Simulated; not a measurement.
# O8W2Mn2, PBE +U: a self-consistent calculation at fixed positions

Program: an electronic-structure code (development build), plane waves with its own PAW datasets. The cell is strained, with displaced atoms. It was generated, and needn't be a real material.

## Input

Lengths are in Å, energies in eV and positions fractional. Keys for the starting density, mixing and convergence are left out.

```yaml
crystal:
  lattice:
    - [4.78396, 0.001681, -0.006365]
    - [0.002004, 5.731922, -0.016522]
    - [-0.108494, -0.01437, 4.951518]
  atoms:
    - { symbol: O, position: [0.247778, 0.366821, 0.394517] }
    - { symbol: O, position: [0.735858, 0.377304, 0.10414] }
    - { symbol: O, position: [0.744805, 0.625596, 0.605923] }
    - { symbol: O, position: [0.256501, 0.631755, 0.893253] }
    - { symbol: O, position: [0.218601, 0.093905, 0.944142] }
    - { symbol: O, position: [0.782411, 0.110241, 0.563571] }
    - { symbol: O, position: [0.781126, 0.895611, 0.057545] }
    - { symbol: O, position: [0.210871, 0.897023, 0.436973] }
    - { symbol: W, position: [0.994468, 0.186165, 0.253431], spin: 1.0 }
    - { symbol: W, position: [3.6e-05, 0.823447, 0.759128], spin: -1.0 }
    - { symbol: Mn, position: [0.500664, 0.692722, 0.254634], spin: 4.5 }
    - { symbol: Mn, position: [0.512446, 0.30984, 0.746961], spin: -4.5 }
kpoints:
  mp_grid: { grid: [4, 3, 4], shift: [0.5, 0.0, 0.0] }
magnetization:
  spin_polarized: true
scf:
  occupations: { method: fermi_dirac }
hamiltonian:
  pseudopotentials: { kind: paw }
  xc: pbe
  hubbard:
    projectors: all-electron-ortho-atomic
    sites:
      - { species: Mn, l: d, u_eff: 3.83 }
      - { species: W, l: d, u_eff: 2.81 }
basis:
  ecutwfc: 420
```

## Result

- Free energy: -33102.2506 eV per cell, -2758.5209 eV per atom (its zero depends on the PAW datasets)
- Energy extrapolated to zero smearing: -33102.2506 eV per cell
- Valence electrons: 106
- k-points at the start of the run: 24
- Spin: collinear
- Total spin moment of the cell: about 0.0 μB

Electrons near each atom are the smooth valence density's integral over a sphere (radii in Å: O 0.95, W 1.40, Mn 1.40). The spheres may overlap, only waves up to 11 Å⁻¹ are summed, and the values aren't ionic charges. The spin moments are the program's own, from other spheres that don't overlap.

| Atom | Electrons | Spin moment, μB |
|---|---|---|
| O 1 | 5.86 | 0.00 |
| O 2 | 5.81 | 0.00 |
| O 3 | 5.79 | 0.00 |
| O 4 | 5.82 | 0.00 |
| O 5 | 5.80 | 0.00 |
| O 6 | 5.83 | -0.01 |
| O 7 | 5.83 | 0.01 |
| O 8 | 5.79 | 0.01 |
| W 9 | 13.68 | -0.02 |
| W 10 | 13.64 | 0.02 |
| Mn 11 | 14.23 | 4.06 |
| Mn 12 | 14.27 | -3.97 |

Long-wave Fourier components of the smooth valence density, as its integral over the cell times exp(-iG·r), in electrons:

| h k l | d, Å | Re | Im |
|---|---|---|---|
| 0 1 0 | 5.732 | 2.26 | -0.03 |
| 0 0 1 | 4.951 | -0.07 | 0.05 |
| 1 0 0 | 4.783 | -0.85 | 1.43 |
| 0 1 -1 | 3.758 | -0.50 | 0.92 |
| 0 1 1 | 3.736 | 1.81 | 1.38 |
| 1 1 0 | 3.673 | 20.4 | -1.10 |
| 1 -1 0 | 3.671 | 17.8 | -0.74 |
| 1 0 -1 | 3.481 | 1.09 | 0.02 |
| 1 0 1 | 3.401 | -0.74 | -0.10 |
| 1 1 -1 | 2.981 | 31.0 | -0.76 |
| 1 -1 -1 | 2.969 | -31.0 | -0.40 |
| 1 -1 1 | 2.929 | 30.3 | -1.43 |
| 1 1 1 | 2.920 | -29.6 | 2.10 |
| 0 2 0 | 2.866 | -19.7 | 0.84 |

This state isn't known to be the ground state.
